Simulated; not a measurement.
# C2ZrH2O6, r2SCAN: a self-consistent calculation at fixed positions

Program: an electronic-structure code (development build), plane waves with its own PAW datasets. The cell is a known structure type with other elements put in, at an estimated volume. It was generated, and needn't be a real material.

## Input

Lengths are in Å, energies in eV and positions fractional. Keys for the starting density, mixing and convergence are left out.

```yaml
crystal:
  lattice:
    - [5.075652, 0.0, 0.0]
    - [-2.537826, 4.395648, 0.0]
    - [0.0, 0.0, 5.226479]
  atoms:
    - { symbol: C, position: [0.3333, 0.6667, 0.298] }
    - { symbol: C, position: [0.6667, 0.3333, 0.702] }
    - { symbol: Zr, position: [0.0, 0.0, 0.0] }
    - { symbol: H, position: [0.3333, 0.6667, 0.554] }
    - { symbol: H, position: [0.6667, 0.3333, 0.446] }
    - { symbol: O, position: [0.18, 0.82, 0.214] }
    - { symbol: O, position: [0.18, 0.36, 0.214] }
    - { symbol: O, position: [0.64, 0.82, 0.214] }
    - { symbol: O, position: [0.82, 0.18, 0.786] }
    - { symbol: O, position: [0.82, 0.64, 0.786] }
    - { symbol: O, position: [0.36, 0.18, 0.786] }
kpoints:
  mp_grid: { grid: [4, 4, 4], shift: [0.0, 0.0, 0.5] }
magnetization:
  spin_polarized: false
scf:
  occupations: { method: fermi_dirac, width: 0.0156 }
  lower_state_search: "off"
hamiltonian:
  pseudopotentials: { kind: paw }
  xc: r2scan
basis:
  ecutwfc: 500
```

## Result

- Free energy: -8137.1013 eV per cell, -739.7365 eV per atom (its zero depends on the PAW datasets)
- Energy extrapolated to zero smearing: -8137.0961 eV per cell
- Valence electrons: 58
- k-points at the start of the run: 20
- Spin: not polarised

Electrons near each atom are the smooth valence density's integral over a sphere (radii in Å: C 1.06, Zr 1.40, H 0.66, O 0.95). The spheres may overlap, only waves up to 11 Å⁻¹ are summed, and the values aren't ionic charges.

| Atom | Electrons |
|---|---|
| C 1 | 4.82 |
| C 2 | 4.82 |
| Zr 3 | 11.24 |
| H 4 | 0.62 |
| H 5 | 0.62 |
| O 6 | 5.86 |
| O 7 | 5.86 |
| O 8 | 5.86 |
| O 9 | 5.86 |
| O 10 | 5.86 |
| O 11 | 5.86 |

Long-wave Fourier components of the smooth valence density, as its integral over the cell times exp(-iG·r), in electrons:

| h k l | d, Å | Re | Im |
|---|---|---|---|
| 0 0 1 | 5.226 | 12.9 | 0.00 |
| 0 1 0 | 4.396 | 6.91 | 0.00 |
| 1 0 0 | 4.396 | 6.91 | 0.00 |
| 1 -1 0 | 4.396 | 6.91 | 0.00 |
| 0 1 1 | 3.364 | 21.2 | 0.00 |
| 0 1 -1 | 3.364 | -4.62 | 0.00 |
| 1 0 1 | 3.364 | -4.62 | 0.00 |
| 1 0 -1 | 3.364 | 21.2 | 0.00 |
| 1 -1 1 | 3.364 | 21.2 | 0.00 |
| 1 -1 -1 | 3.364 | -4.62 | 0.00 |
| 0 0 2 | 2.613 | -18.2 | 0.00 |
| 1 1 0 | 2.538 | 1.52 | 0.00 |
| 1 -2 0 | 2.538 | 1.52 | 0.00 |
| 2 -1 0 | 2.538 | 1.52 | 0.00 |

This state isn't known to be the ground state.
